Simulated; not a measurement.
# N2SbTh2, BLYP: a self-consistent calculation at fixed positions

Program: an electronic-structure code (development build), plane waves with its own PAW datasets. The cell is strained, with displaced atoms. It was generated, and needn't be a real material.

## Input

Lengths are in Å, energies in eV and positions fractional. Keys for the starting density, mixing and convergence are left out.

```yaml
crystal:
  lattice:
    - [0.086938, 4.064106, -0.018742]
    - [4.091329, 0.086938, -0.078066]
    - [2.219951, 2.106929, -6.808047]
  atoms:
    - { symbol: "N", position: [0.282236, 0.706651, 0.481494] }
    - { symbol: "N", position: [0.772267, 0.23023, 0.487129] }
    - { symbol: Sb, position: [0.025386, 0.986351, 0.01165] }
    - { symbol: Th, position: [0.400952, 0.291948, 0.307302] }
    - { symbol: Th, position: [0.622103, 0.628914, 0.721408] }
kpoints:
  mp_grid: { grid: [5, 5, 3], shift: [0.0, 0.0, 0.5] }
magnetization:
  spin_polarized: false
scf:
  occupations: { method: fermi_dirac, width: 0.1013 }
  lower_state_search: "off"
hamiltonian:
  pseudopotentials: { kind: paw }
  xc: blyp
basis:
  ecutwfc: 420
```

## Result

- Free energy: -33809.1069 eV per cell, -6761.8214 eV per atom (its zero depends on the PAW datasets)
- Energy extrapolated to zero smearing: -33809.0494 eV per cell
- Valence electrons: 49
- k-points at the start of the run: 38
- Spin: not polarised

Electrons near each atom are the smooth valence density's integral over a sphere (radii in Å: N 1.02, Sb 1.40, Th 1.40). The spheres may overlap, only waves up to 11 Å⁻¹ are summed, and the values aren't ionic charges.

| Atom | Electrons |
|---|---|
| N 1 | 4.83 |
| N 2 | 4.84 |
| Sb 3 | 13.24 |
| Th 4 | 8.70 |
| Th 5 | 8.48 |

Long-wave Fourier components of the smooth valence density, as its integral over the cell times exp(-iG·r), in electrons:

| h k l | d, Å | Re | Im |
|---|---|---|---|
| 0 0 1 | 6.756 | -1.20 | -1.52 |
| 0 1 1 | 3.953 | 3.27 | -0.94 |
| 1 0 1 | 3.898 | 5.94 | -1.67 |
| 1 0 0 | 3.881 | 1.44 | -1.07 |
| 0 1 0 | 3.871 | 4.67 | -0.67 |
| 0 0 2 | 3.378 | 9.19 | 1.61 |
| 0 1 2 | 3.085 | 15.5 | -0.32 |
| 1 0 2 | 3.028 | 16.2 | -4.64 |
| 1 0 -1 | 3.004 | 15.6 | -0.81 |
| 0 1 -1 | 2.970 | 16.0 | 3.85 |
| 1 1 1 | 2.944 | 9.19 | -1.54 |
| 1 -1 0 | 2.821 | 7.96 | -1.64 |
| 1 1 2 | 2.732 | 12.1 | -0.37 |
| 1 1 0 | 2.666 | 13.2 | -0.56 |

This state isn't known to be the ground state.
